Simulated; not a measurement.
# O10La3Re2, PBE: a self-consistent calculation at fixed positions

Program: an electronic-structure code (development build), plane waves with its own PAW datasets. The cell is disordered. It was generated, and needn't be a real material.

## Input

Lengths are in Å, energies in eV and positions fractional. Keys for the starting density, mixing and convergence are left out.

```yaml
crystal:
  lattice:
    - [5.529154, 0.310243, 0.985533]
    - [-0.076753, 6.881569, 0.400561]
    - [-0.404304, 0.595976, 5.311855]
  atoms:
    - { symbol: O, position: [0.464411, 0.599199, 0.659069] }
    - { symbol: O, position: [0.312681, 0.804859, 0.530034] }
    - { symbol: O, position: [0.428994, 0.822487, 0.815736] }
    - { symbol: O, position: [0.657018, 0.160414, 0.578552] }
    - { symbol: La, position: [0.477783, 0.244176, 0.063417] }
    - { symbol: La, position: [0.763393, 0.842568, 0.402991] }
    - { symbol: O, position: [0.656689, 0.970507, 0.82485] }
    - { symbol: O, position: [0.929752, 0.16692, 0.086837] }
    - { symbol: O, position: [0.113776, 0.073224, 0.313599] }
    - { symbol: O, position: [0.274652, 0.586889, 0.061203] }
    - { symbol: La, position: [0.046782, 0.323391, 0.618662] }
    - { symbol: Re, position: [0.892862, 0.511084, 0.092624] }
    - { symbol: Re, position: [0.037256, 0.882995, 0.864635] }
    - { symbol: O, position: [0.497376, 0.372389, 0.580122] }
    - { symbol: O, position: [0.313055, 0.772012, 0.223154] }
kpoints:
  mp_grid: { grid: [3, 3, 4], shift: [0.5, 0.0, 0.5] }
magnetization:
  spin_polarized: false
scf:
  occupations: { method: fermi_dirac }
  lower_state_search: "off"
hamiltonian:
  pseudopotentials: { kind: paw }
  xc: pbe
basis:
  ecutwfc: 420
```

## Result

- Free energy: -46135.5916 eV per cell, -3075.7061 eV per atom (its zero depends on the PAW datasets)
- Energy extrapolated to zero smearing: -46135.3928 eV per cell
- Valence electrons: 123
- k-points at the start of the run: 18
- Spin: not polarised

Electrons near each atom are the smooth valence density's integral over a sphere (radii in Å: O 0.95, La 1.40, Re 1.40). The spheres may overlap, only waves up to 11 Å⁻¹ are summed, and the values aren't ionic charges.

| Atom | Electrons |
|---|---|
| O 1 | 5.49 |
| O 2 | 5.48 |
| O 3 | 5.51 |
| O 4 | 5.57 |
| La 5 | 8.22 |
| La 6 | 8.29 |
| O 7 | 5.56 |
| O 8 | 5.55 |
| O 9 | 5.53 |
| O 10 | 5.47 |
| La 11 | 8.29 |
| Re 12 | 13.49 |
| Re 13 | 13.39 |
| O 14 | 5.54 |
| O 15 | 5.43 |

Long-wave Fourier components of the smooth valence density, as the integral over the cell of the density times exp(-iG·r), in electrons:

| h k l | d, Å | Re | Im |
|---|---|---|---|
| 0 1 0 | 6.789 | 6.04 | 7.51 |
| 1 0 0 | 5.590 | 4.58 | -1.82 |
| 0 0 1 | 5.258 | 8.62 | 5.53 |
| 0 1 1 | 4.534 | -7.29 | 9.29 |
| 1 1 0 | 4.396 | 14.4 | -0.20 |
| 1 -1 0 | 4.239 | -7.20 | 4.70 |
| 1 0 1 | 4.032 | 12.6 | -9.68 |
| 0 1 -1 | 3.860 | 0.25 | -2.90 |
| 1 1 1 | 3.726 | -8.60 | 8.96 |
| 1 0 -1 | 3.655 | 14.0 | 9.59 |
| 0 2 0 | 3.395 | -4.12 | 9.50 |
| 1 -1 -1 | 3.347 | -1.62 | -8.69 |
| 1 -1 1 | 3.255 | -11.6 | -5.47 |
| 1 1 -1 | 3.103 | 4.65 | -2.91 |

This state isn't known to be the ground state.
